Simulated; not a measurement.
# LiAlPbSiS4, r2SCAN: a self-consistent calculation at fixed positions

Program: an electronic-structure code (development build), plane waves with its own PAW datasets. The cell is a crystal's, with a point defect. It was generated, and needn't be a real material.

## Input

Lengths are in Å, energies in eV and positions fractional. Keys for the starting density, mixing and convergence are left out.

```yaml
crystal:
  lattice:
    - [-3.110394, 3.155081, 3.687423]
    - [3.135469, -3.178575, 3.728007]
    - [3.156177, 3.224358, -3.707055]
  atoms:
    - { symbol: Li, position: [0.781561, 0.243641, 0.492026] }
    - { symbol: Al, position: [0.261231, 0.755985, 0.514193] }
    - { symbol: Pb, position: [0.53973, 0.569869, 0.021951] }
    - { symbol: Si, position: [0.033757, 0.015334, 0.026295] }
    - { symbol: S, position: [0.38522, 0.348526, 0.392584] }
    - { symbol: S, position: [0.607743, 0.016038, 0.006927] }
    - { symbol: S, position: [0.949858, 0.92858, 0.59771] }
    - { symbol: S, position: [0.020951, 0.619928, 0.984762] }
kpoints:
  mp_grid: { grid: [4, 4, 4], shift: [0.5, 0.5, 0.0] }
magnetization:
  spin_polarized: false
scf:
  occupations: { method: fermi_dirac }
  lower_state_search: "off"
hamiltonian:
  pseudopotentials: { kind: paw }
  xc: r2scan
basis:
  ecutwfc: 500
```

## Result

- Free energy: -16932.2409 eV per cell, -2116.5301 eV per atom (its zero depends on the PAW datasets)
- Energy extrapolated to zero smearing: -16932.1800 eV per cell
- Valence electrons: 48
- k-points at the start of the run: 32
- Spin: not polarised

Electrons near each atom are the smooth valence density's integral over a sphere (radii in Å: Li 1.40, Al 1.40, Pb 1.40, Si 1.40, S 1.32). The spheres may overlap, only waves up to 11 Å⁻¹ are summed, and the values aren't ionic charges.

| Atom | Electrons |
|---|---|
| Li 1 | 3.13 |
| Al 2 | 2.16 |
| Pb 3 | 11.99 |
| Si 4 | 3.92 |
| S 5 | 5.55 |
| S 6 | 5.50 |
| S 7 | 5.56 |
| S 8 | 5.49 |

Long-wave Fourier components of the smooth valence density, as its integral over the cell times exp(-iG·r), in electrons:

| h k l | d, Å | Re | Im |
|---|---|---|---|
| 0 1 -1 | 4.851 | -4.14 | 4.53 |
| 1 0 0 | 4.821 | -5.87 | 3.52 |
| 0 1 0 | 4.813 | -4.49 | 4.29 |
| 1 0 -1 | 4.781 | -6.25 | -1.44 |
| 0 0 1 | 4.512 | 10.3 | -1.71 |
| 1 -1 0 | 4.447 | 9.84 | 0.55 |
| 1 1 -1 | 3.708 | -0.85 | -5.56 |
| 1 -1 1 | 3.189 | 2.16 | 0.17 |
| 1 -1 -1 | 3.146 | 1.67 | 3.00 |
| 1 1 0 | 2.865 | 6.64 | 2.65 |
| 1 1 -2 | 2.864 | 7.75 | 3.43 |
| 0 2 -1 | 2.861 | 9.70 | -12.3 |
| 2 0 -1 | 2.835 | 9.75 | -10.6 |
| 0 1 -2 | 2.672 | -7.26 | 4.40 |

This state isn't known to be the ground state.
